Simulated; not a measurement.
# Ir3S2Sn2, PBE: a self-consistent calculation at fixed positions

Program: an electronic-structure code (development build), plane waves with its own PAW datasets. The cell is a known structure type with other elements put in, at an estimated volume. It was generated, and needn't be a real material.

## Input

Lengths are in Å, energies in eV and positions fractional. Keys for the starting density, mixing and convergence are left out.

```yaml
crystal:
  lattice:
    - [2.733245, 4.734115, 0.0]
    - [-2.733245, 4.734115, 0.0]
    - [0.0, -3.156073, 4.464902]
  atoms:
    - { symbol: Ir, position: [0.0, 0.0, 0.5] }
    - { symbol: Ir, position: [0.5, 0.0, 0.5] }
    - { symbol: Ir, position: [0.0, 0.5, 0.5] }
    - { symbol: S, position: [0.283, 0.283, 0.849] }
    - { symbol: S, position: [0.717, 0.717, 0.151] }
    - { symbol: Sn, position: [0.5, 0.5, 0.5] }
    - { symbol: Sn, position: [0.0, 0.0, 0.0] }
kpoints:
  mp_grid: { grid: [4, 4, 4], shift: [0.0, 0.0, 0.0] }
magnetization:
  spin_polarized: false
scf:
  occupations: { method: methfessel_paxton, width: 0.0409 }
  lower_state_search: "off"
hamiltonian:
  pseudopotentials: { kind: paw }
  xc: pbe
basis:
  ecutwfc: 420
```

## Result

- Free energy: -49658.8671 eV per cell, -7094.1239 eV per atom (its zero depends on the PAW datasets)
- Energy extrapolated to zero smearing: -49658.8670 eV per cell
- Valence electrons: 91
- k-points at the start of the run: 13
- Spin: not polarised

Electrons near each atom are the smooth valence density's integral over a sphere (radii in Å: Ir 1.40, S 1.32, Sn 1.40). The spheres may overlap, only waves up to 11 Å⁻¹ are summed, and the values aren't ionic charges.

| Atom | Electrons |
|---|---|
| Ir 1 | 16.57 |
| Ir 2 | 16.57 |
| Ir 3 | 16.57 |
| S 4 | 5.98 |
| S 5 | 5.98 |
| Sn 6 | 12.40 |
| Sn 7 | 12.40 |

Long-wave Fourier components of the smooth valence density, as its integral over the cell times exp(-iG·r), in electrons:

| h k l | d, Å | Re | Im |
|---|---|---|---|
| 0 0 1 | 4.465 | -34.8 | 0.00 |
| 1 0 0 | 4.463 | 11.5 | 0.00 |
| 0 1 0 | 4.463 | 11.5 | 0.00 |
| 1 1 -1 | 4.463 | 11.5 | 0.00 |
| 0 1 -1 | 3.866 | 0.82 | 0.00 |
| 1 0 -1 | 3.866 | 0.82 | 0.00 |
| 1 1 0 | 3.866 | 0.82 | 0.00 |
| 0 1 1 | 2.734 | 8.78 | 0.00 |
| 1 0 1 | 2.734 | 8.78 | 0.00 |
| 1 1 -2 | 2.734 | 8.78 | 0.00 |
| 1 -1 0 | 2.733 | 10.1 | 0.00 |
| 2 1 -1 | 2.733 | 10.1 | 0.00 |
| 1 2 -1 | 2.733 | 10.1 | 0.00 |
| 1 0 -2 | 2.332 | 4.56 | 0.00 |

This state isn't known to be the ground state.
